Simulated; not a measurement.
# Pr2Mg2Na2, a composed functional: a self-consistent calculation at fixed positions

Program: an electronic-structure code (development build), plane waves with its own PAW datasets. The cell is a known structure type with other elements put in, at an estimated volume. It was generated, and needn't be a real material.

## Input

Lengths are in Å, energies in eV and positions fractional. Keys for the starting density, mixing and convergence are left out.

```yaml
crystal:
  lattice:
    - [4.623876, 0.0, 0.0]
    - [0.0, 4.623876, 0.0]
    - [0.0, 0.0, 7.463943]
  atoms:
    - { symbol: Pr, position: [0.25, 0.25, 0.21441] }
    - { symbol: Pr, position: [0.75, 0.75, 0.78559] }
    - { symbol: Mg, position: [0.75, 0.25, 0.0] }
    - { symbol: Mg, position: [0.25, 0.75, 0.0] }
    - { symbol: Na, position: [0.25, 0.25, 0.63048] }
    - { symbol: Na, position: [0.75, 0.75, 0.36952] }
kpoints:
  mp_grid: { grid: [2, 2, 2], shift: [0, 0, 0] }
magnetization:
  spin_polarized: false
scf:
  occupations: { method: fermi_dirac, width: 0.0623 }
hamiltonian:
  pseudopotentials: { kind: paw }
  xc: { exchange: pbe, correlation: pbe, exx: { coeff: 0.216 } }
basis:
  ecutwfc: 420
```

## Result

The hybrid ran on the mesh above. Its free energy and density were then corrected to a 4×4×3 mesh, by adding the change that a PBE run showed between the two meshes.

- Free energy: -20686.1894 eV per cell, -3447.6982 eV per atom (its zero depends on the PAW datasets)
- Valence electrons: 64
- k-points at the start of the run: 6
- Spin: not polarised

Electrons near each atom are the smooth valence density's integral over a sphere (radii in Å: Pr 1.40, Mg 1.40, Na 1.40). The spheres may overlap, only waves up to 11 Å⁻¹ are summed, and the values aren't ionic charges.

| Atom | Electrons |
|---|---|
| Pr 1 | 10.51 |
| Pr 2 | 10.51 |
| Mg 3 | 9.27 |
| Mg 4 | 9.27 |
| Na 5 | 8.35 |
| Na 6 | 8.35 |

Long-wave Fourier components of the smooth valence density, as its integral over the cell times exp(-iG·r), in electrons:

| h k l | d, Å | Re | Im |
|---|---|---|---|
| 0 0 1 | 7.464 | 12.0 | 0.00 |
| 0 1 1 | 3.931 | -3.94 | 0.00 |
| 0 1 -1 | 3.931 | 3.94 | 0.00 |
| 1 0 1 | 3.931 | -3.94 | 0.00 |
| 1 0 -1 | 3.931 | 3.94 | 0.00 |
| 0 0 2 | 3.732 | 1.81 | 0.00 |
| 1 1 0 | 3.270 | -11.2 | 0.00 |
| 1 -1 0 | 3.270 | 11.2 | 0.00 |
| 1 1 1 | 2.995 | 20.5 | 0.00 |
| 1 1 -1 | 2.995 | 20.5 | 0.00 |
| 1 -1 1 | 2.995 | -20.5 | 0.00 |
| 1 -1 -1 | 2.995 | -20.5 | 0.00 |
| 0 1 2 | 2.904 | -17.6 | 0.00 |
| 0 1 -2 | 2.904 | 17.6 | 0.00 |

A later search on this cell and these settings reached a state 102 meV per atom lower, so the state above isn't the ground state.
